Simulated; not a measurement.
# Ag4Gd2, r2SCAN +U: a self-consistent calculation at fixed positions

Program: an electronic-structure code (development build), plane waves with its own PAW datasets. The cell matches entry 1509804 of the Crystallography Open Database, at 0.974 times its volume per atom.

## Input

Lengths are in Å, energies in eV and positions fractional. Keys for the starting density, mixing and convergence are left out.

```yaml
crystal:
  lattice:
    - [-1.85523383, 1.85523383, 4.63535847]
    - [3.71046765, -3.71046765, 9.27071694]
    - [1.85523383, 1.85523383, -4.63535847]
  atoms:
    - { symbol: Ag, position: [0.327, 0.1635, 0.0] }
    - { symbol: Ag, position: [0.327, 0.6635, 0.0] }
    - { symbol: Ag, position: [0.673, 0.3365, 0.0] }
    - { symbol: Ag, position: [0.673, 0.8365, 0.0] }
    - { symbol: Gd, position: [0.0, 0.0, 0.0], spin: 7.0 }
    - { symbol: Gd, position: [0.0, 0.5, 0.0], spin: -7.0 }
kpoints:
  mp_grid: { grid: [5, 3, 7], shift: [0.5, 0.5, 0.0] }
magnetization:
  spin_polarized: true
scf:
  occupations: { method: gaussian, width: 0.0213 }
hamiltonian:
  pseudopotentials: { kind: paw }
  xc: r2scan
  hubbard:
    projectors: all-electron-ortho-atomic
    sites: [{ species: Gd, l: f, u_eff: 7.41 }]
basis:
  ecutwfc: 500
```

## Result

- Free energy: -49109.4908 eV per cell, -8184.9151 eV per atom (its zero depends on the PAW datasets)
- Energy extrapolated to zero smearing: -49109.4904 eV per cell
- Valence electrons: 112
- k-points at the start of the run: 53
- Spin: collinear
- Total spin moment of the cell: about 0.0 μB

Electrons near each atom are the smooth valence density's integral over a sphere (radii in Å: Ag 1.40, Gd 1.40). The spheres may overlap, only waves up to 11 Å⁻¹ are summed, and the values aren't ionic charges. The spin moments are the program's own, from other spheres that don't overlap.

| Atom | Electrons | Spin moment, μB |
|---|---|---|
| Ag 1 | 18.15 | 0.00 |
| Ag 2 | 18.15 | 0.00 |
| Ag 3 | 18.15 | 0.00 |
| Ag 4 | 18.15 | 0.00 |
| Gd 5 | 15.69 | 7.18 |
| Gd 6 | 15.69 | -7.18 |

Long-wave Fourier components of the smooth valence density, as its integral over the cell times exp(-iG·r), in electrons:

| h k l | d, Å | Re | Im |
|---|---|---|---|
| 1 2 -1 | 4.635 | -8.43 | 0.00 |
| 0 2 -1 | 3.445 | -2.78 | 0.00 |
| 1 0 0 | 3.445 | -2.77 | 0.00 |
| 1 0 -1 | 3.445 | -2.78 | 0.00 |
| 0 2 0 | 3.445 | -2.78 | 0.00 |
| 1 -2 0 | 2.624 | 63.5 | 0.00 |
| 0 0 1 | 2.624 | 63.5 | 0.00 |
| 1 4 -2 | 2.375 | 57.0 | 0.00 |
| 2 2 -1 | 2.375 | 57.0 | 0.00 |
| 2 2 -2 | 2.375 | 57.0 | 0.00 |
| 1 4 -1 | 2.375 | 57.0 | 0.00 |
| 2 4 -2 | 2.318 | 1.58 | 0.00 |
| 1 2 -2 | 2.283 | -6.45 | 0.00 |
| 2 0 -1 | 2.283 | -6.45 | 0.00 |

This state isn't known to be the ground state.
